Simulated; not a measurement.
# Sb2Cu4O8, r2SCAN: a self-consistent calculation at fixed positions

Program: an electronic-structure code (development build), plane waves with its own PAW datasets. The cell is a known structure type with other elements put in, at an estimated volume. It was generated, and needn't be a real material.

## Input

Lengths are in Å, energies in eV and positions fractional. Keys for the starting density, mixing and convergence are left out.

```yaml
crystal:
  lattice:
    - [0.0, 4.09999621, 4.09999621]
    - [4.09999621, 0.0, 4.09999621]
    - [4.09999621, 4.09999621, 0.0]
  atoms:
    - { symbol: Sb, position: [0.125, 0.125, 0.125] }
    - { symbol: Sb, position: [0.875, 0.875, 0.875] }
    - { symbol: Cu, position: [0.5, 0.5, 0.5] }
    - { symbol: Cu, position: [0.0, 0.5, 0.5] }
    - { symbol: Cu, position: [0.5, 0.5, 0.0] }
    - { symbol: Cu, position: [0.5, 0.0, 0.5] }
    - { symbol: O, position: [0.2441, 0.2441, 0.2441] }
    - { symbol: O, position: [0.2323, 0.7559, 0.7559] }
    - { symbol: O, position: [0.2441, 0.2441, 0.7677] }
    - { symbol: O, position: [0.7559, 0.2323, 0.7559] }
    - { symbol: O, position: [0.7677, 0.2441, 0.2441] }
    - { symbol: O, position: [0.7559, 0.7559, 0.7559] }
    - { symbol: O, position: [0.2441, 0.7677, 0.2441] }
    - { symbol: O, position: [0.7559, 0.7559, 0.2323] }
kpoints:
  mp_grid: { grid: [4, 4, 4], shift: [0.0, 0.0, 0.0] }
magnetization:
  spin_polarized: false
scf:
  occupations: { method: gaussian, width: 0.0464 }
  lower_state_search: "off"
hamiltonian:
  pseudopotentials: { kind: paw }
  xc: r2scan
basis:
  ecutwfc: 500
```

## Result

- Free energy: -44055.0352 eV per cell, -3146.7882 eV per atom (its zero depends on the PAW datasets)
- Energy extrapolated to zero smearing: -44055.0328 eV per cell
- Valence electrons: 154
- k-points at the start of the run: 8
- Spin: not polarised

Electrons near each atom are the smooth valence density's integral over a sphere (radii in Å: Sb 1.40, Cu 1.40, O 0.95). The spheres may overlap, only waves up to 11 Å⁻¹ are summed, and the values aren't ionic charges.

| Atom | Electrons |
|---|---|
| Sb 1 | 16.24 |
| Sb 2 | 16.24 |
| Cu 3 | 18.78 |
| Cu 4 | 18.78 |
| Cu 5 | 18.78 |
| Cu 6 | 18.78 |
| O 7 | 5.98 |
| O 8 | 5.98 |
| O 9 | 5.98 |
| O 10 | 5.98 |
| O 11 | 5.98 |
| O 12 | 5.98 |
| O 13 | 5.98 |
| O 14 | 5.98 |

Long-wave Fourier components of the smooth valence density, as its integral over the cell times exp(-iG·r), in electrons:

| h k l | d, Å | Re | Im |
|---|---|---|---|
| 0 0 1 | 4.734 | -15.0 | 0.00 |
| 0 1 0 | 4.734 | -15.0 | 0.00 |
| 1 0 0 | 4.734 | -15.0 | 0.00 |
| 1 1 1 | 4.734 | 15.0 | 0.00 |
| 1 2 1 | 2.899 | -17.1 | 0.00 |
| 2 1 1 | 2.899 | -17.1 | 0.00 |
| 0 1 -1 | 2.899 | 17.1 | 0.00 |
| 1 0 -1 | 2.899 | 17.1 | 0.00 |
| 1 1 2 | 2.899 | -17.1 | 0.00 |
| 1 -1 0 | 2.899 | 17.1 | 0.00 |
| 1 1 -1 | 2.472 | 37.7 | 0.00 |
| 1 2 0 | 2.472 | -37.7 | 0.00 |
| 1 2 2 | 2.472 | -37.7 | 0.00 |
| 2 1 0 | 2.472 | -37.7 | 0.00 |

This state isn't known to be the ground state.
